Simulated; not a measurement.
# W2Se4, r2SCAN: a self-consistent calculation at fixed positions

Program: an electronic-structure code (development build), plane waves with its own PAW datasets. The cell is a slab in vacuum. It was generated, and needn't be a real material.

## Input

Lengths are in Å, energies in eV and positions fractional. Keys for the starting density, mixing and convergence are left out.

```yaml
crystal:
  lattice:
    - [3.177133, 0.0, 0.0]
    - [-0.168122, 12.530703, 0.0]
    - [0.0, 0.0, 17.9562559]
  atoms:
    - { symbol: W, position: [0.001055, 0.25041, 0.52499202] }
    - { symbol: W, position: [0.500946, 0.753764, 0.47337263] }
    - { symbol: Se, position: [0.009363, 0.621633, 0.52642349] }
    - { symbol: Se, position: [0.502537, 0.119401, 0.47353998] }
    - { symbol: Se, position: [0.997144, 0.876886, 0.52662738] }
    - { symbol: Se, position: [0.511345, 0.377223, 0.47483213] }
kpoints:
  mp_grid: { grid: [6, 2, 1], shift: [0.0, 0.5, 0.0] }
magnetization:
  spin_polarized: false
scf:
  occupations: { method: fermi_dirac }
  lower_state_search: "off"
hamiltonian:
  pseudopotentials: { kind: paw }
  xc: r2scan
efield:
  axis: 3
  dipole_correction: true
basis:
  ecutwfc: 500
```

## Result

- Free energy: -42703.8560 eV per cell, -7117.3093 eV per atom (its zero depends on the PAW datasets)
- Energy extrapolated to zero smearing: -42703.8006 eV per cell
- Valence electrons: 92
- k-points at the start of the run: 6
- Spin: not polarised

Electrons near each atom are the smooth valence density's integral over a sphere (radii in Å: W 1.40, Se 1.40). The spheres may overlap, only waves up to 11 Å⁻¹ are summed, and the values aren't ionic charges.

| Atom | Electrons |
|---|---|
| W 1 | 12.44 |
| W 2 | 12.44 |
| Se 3 | 15.10 |
| Se 4 | 15.12 |
| Se 5 | 15.20 |
| Se 6 | 15.19 |

Long-wave Fourier components of the smooth valence density, as its integral over the cell times exp(-iG·r), in electrons:

| h k l | d, Å | Re | Im |
|---|---|---|---|
| 0 0 1 | 17.956 | -89.4 | 0.00 |
| 0 1 0 | 12.531 | 0.41 | 0.17 |
| 0 1 1 | 10.276 | -3.25 | -0.32 |
| 0 1 -1 | 10.276 | 2.49 | 0.05 |
| 0 0 2 | 8.978 | 82.0 | -0.01 |
| 0 1 2 | 7.298 | 5.91 | 0.37 |
| 0 1 -2 | 7.298 | -5.32 | -0.32 |
| 0 2 0 | 6.265 | -21.1 | 0.63 |
| 0 0 3 | 5.985 | -71.2 | 0.02 |
| 0 2 1 | 5.916 | 20.4 | -0.59 |
| 0 2 -1 | 5.916 | 20.5 | -0.67 |
| 0 1 3 | 5.401 | -8.27 | -0.32 |
| 0 1 -3 | 5.401 | 7.92 | 0.59 |
| 0 2 2 | 5.138 | -18.5 | 0.56 |

This state isn't known to be the ground state.
